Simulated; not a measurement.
# Ge2Mn2Nd, PBE: a self-consistent calculation at fixed positions

Program: an electronic-structure code (development build), plane waves with its own PAW datasets. The cell is a known structure type with other elements put in, at an estimated volume. It was generated, and needn't be a real material.

## Input

Lengths are in Å, energies in eV and positions fractional. Keys for the starting density, mixing and convergence are left out.

```yaml
crystal:
  lattice:
    - [0.0, 4.03735419, 0.0]
    - [4.03735419, 0.0, 0.0]
    - [2.0186766, 2.0186766, -5.40398209]
  atoms:
    - { symbol: Ge, position: [0.378, 0.378, 0.244] }
    - { symbol: Ge, position: [0.622, 0.622, 0.756] }
    - { symbol: Mn, position: [0.75, 0.25, 0.5], spin: 4.5, spin_axis: [1.0, 0.0, 0.0] }
    - { symbol: Mn, position: [0.25, 0.75, 0.5], spin: 4.5, spin_axis: [-0.5, 0.86602, 0.0] }
    - { symbol: Nd, position: [0.0, 0.0, 0.0], spin: 3, spin_axis: [-0.49999, -0.86603, 0.0] }
kpoints:
  mp_grid: { grid: [5, 5, 4], shift: [0.0, 0.0, 0.0] }
magnetization:
  noncollinear: true
  spin_orbit: false
scf:
  occupations: { method: fermi_dirac }
hamiltonian:
  pseudopotentials: { kind: paw }
  xc: pbe
basis:
  ecutwfc: 420
```

## Result

- Free energy: -23720.9694 eV per cell, -4744.1939 eV per atom (its zero depends on the PAW datasets)
- Energy extrapolated to zero smearing: -23720.8743 eV per cell
- Valence electrons: 72
- k-points at the start of the run: 33
- Spin: spinor wavefunctions
- Total spin moment of the cell: about (0.1, 0.2, 0.0) μB

Electrons near each atom are the smooth valence density's integral over a sphere (radii in Å: Ge 1.40, Mn 1.40, Nd 1.40). The spheres may overlap, only waves up to 11 Å⁻¹ are summed, and the values aren't ionic charges. The spin moments are the program's own, under a smooth weight round each atom that overlaps its neighbours', so an atom can show some of a neighbour's spin and they needn't add up to the total.

| Atom | Electrons | Spin moment (x, y, z), μB |
|---|---|---|
| Ge 1 | 13.32 | -0.01, -0.01, 0.00 |
| Ge 2 | 13.32 | -0.01, -0.01, 0.00 |
| Mn 3 | 14.60 | 2.39, 0.62, 0.00 |
| Mn 4 | 14.60 | -0.65, 2.38, 0.00 |
| Nd 5 | 11.60 | -1.51, -2.62, 0.00 |

Long-wave Fourier components of the smooth valence density, as its integral over the cell times exp(-iG·r), in electrons:

| h k l | d, Å | Re | Im |
|---|---|---|---|
| 0 0 1 | 5.404 | -14.8 | 0.00 |
| 0 1 0 | 3.782 | -7.27 | 0.00 |
| 1 0 0 | 3.782 | -7.27 | 0.00 |
| 0 1 1 | 3.782 | -7.27 | 0.00 |
| 1 0 1 | 3.782 | -7.27 | 0.00 |
| 1 1 1 | 2.855 | 4.80 | 0.00 |
| 1 -1 0 | 2.855 | 4.80 | 0.00 |
| 0 0 2 | 2.702 | 6.77 | 0.00 |
| 0 1 2 | 2.688 | 17.7 | 0.00 |
| 0 1 -1 | 2.688 | 17.7 | 0.00 |
| 1 0 2 | 2.688 | 17.7 | 0.00 |
| 1 0 -1 | 2.688 | 17.7 | 0.00 |
| 1 1 0 | 2.524 | 24.1 | 0.00 |
| 1 -1 1 | 2.524 | 24.1 | 0.00 |

This state isn't known to be the ground state. An open f shell has many self-consistent states, and a run often ends in a higher one.
